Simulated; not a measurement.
# Rh3Hf, a composed functional: a self-consistent calculation at fixed positions

Program: an electronic-structure code (development build), plane waves with its own PAW datasets. The cell is a known structure type with other elements put in, at an estimated volume. It was generated, and needn't be a real material.

## Input

Lengths are in Å, energies in eV and positions fractional. Keys for the starting density, mixing and convergence are left out.

```yaml
crystal:
  lattice:
    - [3.91629, 0.0, 0.0]
    - [0.0, 3.91629, 0.0]
    - [0.0, 0.0, 3.91629]
  atoms:
    - { symbol: Rh, position: [0.0, 0.5, 0.5] }
    - { symbol: Rh, position: [0.5, 0.0, 0.5] }
    - { symbol: Rh, position: [0.5, 0.5, 0.0] }
    - { symbol: Hf, position: [0.0, 0.0, 0.0] }
kpoints:
  mp_grid: { grid: [5, 5, 5], shift: [0.0, 0.0, 0.0] }
magnetization:
  spin_polarized: false
scf:
  occupations: { method: cold, width: 0.0254 }
  lower_state_search: "off"
hamiltonian:
  pseudopotentials: { kind: paw }
  xc: { exchange: r2scan, correlation: pbe }
basis:
  ecutwfc: 500
```

## Result

- Free energy: -34978.2008 eV per cell, -8744.5502 eV per atom (its zero depends on the PAW datasets)
- Energy extrapolated to zero smearing: -34978.2007 eV per cell
- Valence electrons: 77
- k-points at the start of the run: 10
- Spin: not polarised

Electrons near each atom are the smooth valence density's integral over a sphere (radii in Å: Rh 1.40, Hf 1.40). The spheres may overlap, only waves up to 11 Å⁻¹ are summed, and the values aren't ionic charges.

| Atom | Electrons |
|---|---|
| Rh 1 | 16.47 |
| Rh 2 | 16.47 |
| Rh 3 | 16.47 |
| Hf 4 | 24.19 |

Long-wave Fourier components of the smooth valence density, as its integral over the cell times exp(-iG·r), in electrons:

| h k l | d, Å | Re | Im |
|---|---|---|---|
| 0 0 1 | 3.916 | 7.27 | 0.00 |
| 0 1 0 | 3.916 | 7.27 | 0.00 |
| 1 0 0 | 3.916 | 7.27 | 0.00 |
| 0 1 1 | 2.769 | 6.47 | 0.00 |
| 0 1 -1 | 2.769 | 6.47 | 0.00 |
| 1 0 1 | 2.769 | 6.47 | 0.00 |
| 1 0 -1 | 2.769 | 6.47 | 0.00 |
| 1 1 0 | 2.769 | 6.47 | 0.00 |
| 1 -1 0 | 2.769 | 6.47 | 0.00 |
| 1 1 1 | 2.261 | 37.5 | 0.00 |
| 1 1 -1 | 2.261 | 37.5 | 0.00 |
| 1 -1 1 | 2.261 | 37.5 | 0.00 |
| 1 -1 -1 | 2.261 | 37.5 | 0.00 |
| 0 0 2 | 1.958 | 31.1 | 0.00 |

This state isn't known to be the ground state.
